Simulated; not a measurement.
# Cl2Ag5S4P, a composed functional: a self-consistent calculation at fixed positions

Program: an electronic-structure code (development build), plane waves with its own PAW datasets. The cell matches entry 1509917 of the Crystallography Open Database, at 1.035 times its volume per atom.

## Input

Lengths are in Å, energies in eV and positions fractional. Keys for the starting density, mixing and convergence are left out.

```yaml
crystal:
  lattice:
    - [-7.494455, 0.0, 0.0]
    - [0.0, 0.0, 6.330179]
    - [0.0, 5.635761, 3.16509]
  atoms:
    - { symbol: Cl, position: [0.5, 0.29, 0.6536] }
    - { symbol: Cl, position: [0.5, 0.9436, 0.3464] }
    - { symbol: Ag, position: [0.7792, 0.68167, 0.38202] }
    - { symbol: Ag, position: [0.2208, 0.06369, 0.61798] }
    - { symbol: Ag, position: [0.2208, 0.68167, 0.38202] }
    - { symbol: Ag, position: [0.7792, 0.06369, 0.61798] }
    - { symbol: S, position: [0.0, 0.11184, 0.29612] }
    - { symbol: S, position: [0.0, 0.40796, 0.70388] }
    - { symbol: Ag, position: [0.5, 0.40207, 0.0] }
    - { symbol: S, position: [0.7723, 0.6499, 0.0] }
    - { symbol: S, position: [0.2277, 0.6499, 0.0] }
    - { symbol: P, position: [0.0, 0.4602, 0.0] }
kpoints:
  mp_grid: { grid: [3, 3, 3], shift: [0.0, 0.0, 0.0] }
magnetization:
  spin_polarized: false
scf:
  occupations: { method: fermi_dirac, width: 0.0224 }
  lower_state_search: "off"
hamiltonian:
  pseudopotentials: { kind: paw }
  xc: { exchange: r2scan, correlation: pbe }
basis:
  ecutwfc: 500
```

## Result

- Free energy: -44572.6536 eV per cell, -3714.3878 eV per atom (its zero depends on the PAW datasets)
- Energy extrapolated to zero smearing: -44572.6536 eV per cell
- Valence electrons: 138
- k-points at the start of the run: 8
- Spin: not polarised

Electrons near each atom are the smooth valence density's integral over a sphere (radii in Å: Cl 1.28, Ag 1.40, S 1.32, P 1.39). The spheres may overlap, only waves up to 11 Å⁻¹ are summed, and the values aren't ionic charges.

| Atom | Electrons |
|---|---|
| Cl 1 | 6.25 |
| Cl 2 | 6.25 |
| Ag 3 | 17.94 |
| Ag 4 | 17.94 |
| Ag 5 | 17.94 |
| Ag 6 | 17.94 |
| S 7 | 5.47 |
| S 8 | 5.47 |
| Ag 9 | 17.94 |
| S 10 | 5.49 |
| S 11 | 5.49 |
| P 12 | 5.30 |

Long-wave Fourier components of the smooth valence density, as its integral over the cell times exp(-iG·r), in electrons:

| h k l | d, Å | Re | Im |
|---|---|---|---|
| 1 0 0 | 7.495 | -1.28 | 0.00 |
| 0 0 1 | 5.636 | -28.8 | 0.00 |
| 0 1 0 | 5.519 | -2.09 | 5.18 |
| 0 1 1 | 5.519 | -2.09 | 5.18 |
| 1 0 1 | 4.504 | -16.3 | 0.00 |
| 1 0 -1 | 4.504 | -16.3 | 0.00 |
| 1 1 1 | 4.444 | 8.24 | 10.5 |
| 1 -1 -1 | 4.444 | 8.24 | -10.5 |
| 1 1 0 | 4.444 | 8.24 | 10.5 |
| 1 -1 0 | 4.444 | 8.24 | -10.5 |
| 2 0 0 | 3.747 | -27.8 | 0.00 |
| 0 1 2 | 3.231 | -54.6 | -27.0 |
| 0 1 -1 | 3.231 | -54.6 | -27.0 |
| 0 2 1 | 3.165 | -2.12 | 53.6 |

This state isn't known to be the ground state.
